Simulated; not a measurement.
# Te2SbAg, PBE0 with spin-orbit coupling: a self-consistent calculation at fixed positions

Program: an electronic-structure code (development build), plane waves with its own PAW datasets. The cell is strained, with displaced atoms. It was generated, and needn't be a real material.

## Input

Lengths are in Å, energies in eV and positions fractional. Keys for the starting density, mixing and convergence are left out.

```yaml
crystal:
  lattice:
    - [4.162036, -0.002913, 0.000841]
    - [-0.002913, 4.160355, -0.001408]
    - [0.001189, -0.001992, 5.885672]
  atoms:
    - { symbol: Te, position: [0.957879, 0.977496, 0.997849] }
    - { symbol: Te, position: [0.539945, 0.531572, 0.501288] }
    - { symbol: Sb, position: [0.004514, 0.989829, 0.49309] }
    - { symbol: Ag, position: [0.466989, 0.500257, 0.008736] }
kpoints:
  mp_grid: { grid: [3, 3, 2], shift: [0, 0, 0] }
magnetization:
  noncollinear: true
  spin_orbit: true
scf:
  occupations: { method: gaussian, width: 0.0302 }
hamiltonian:
  pseudopotentials: { kind: paw_fr }
  xc: pbe0
basis:
  ecutwfc: 420
```

## Result

The hybrid ran on the mesh above. Its free energy and density were then corrected to a 4×4×3 mesh, by adding the change that a PBE run showed between the two meshes.

- Free energy: -28040.5595 eV per cell, -7010.1399 eV per atom (its zero depends on the PAW datasets)
- Valence electrons: 66
- k-points at the start of the run: 10
- Spin: spinor wavefunctions, with every site's spin moment under 0.01 μB

Electrons near each atom are the smooth valence density's integral over a sphere (radii in Å: Te 1.40, Sb 1.40, Ag 1.40). The spheres may overlap, only waves up to 11 Å⁻¹ are summed, and the values aren't ionic charges.

| Atom | Electrons |
|---|---|
| Te 1 | 14.16 |
| Te 2 | 14.17 |
| Sb 3 | 13.08 |
| Ag 4 | 18.02 |

Long-wave Fourier components of the smooth valence density, as the integral over the cell of the density times exp(-iG·r), in electrons:

| h k l | d, Å | Re | Im |
|---|---|---|---|
| 0 0 1 | 5.886 | 4.37 | -1.18 |
| 1 0 0 | 4.162 | -3.86 | 2.59 |
| 0 1 0 | 4.160 | -4.06 | 4.71 |
| 1 0 1 | 3.399 | -3.24 | -2.01 |
| 0 1 -1 | 3.398 | -2.94 | -1.55 |
| 1 0 -1 | 3.398 | -2.80 | -2.76 |
| 0 1 1 | 3.396 | -2.95 | -0.77 |
| 1 -1 0 | 2.945 | 39.2 | 2.44 |
| 0 0 2 | 2.943 | 39.4 | -0.53 |
| 1 1 0 | 2.940 | 37.7 | 2.44 |
| 1 -1 1 | 2.634 | 3.28 | 3.77 |
| 1 -1 -1 | 2.632 | 3.10 | 5.32 |
| 1 1 -1 | 2.631 | 3.25 | 9.75 |
| 1 1 1 | 2.630 | 3.51 | 8.15 |

This state isn't known to be the ground state.
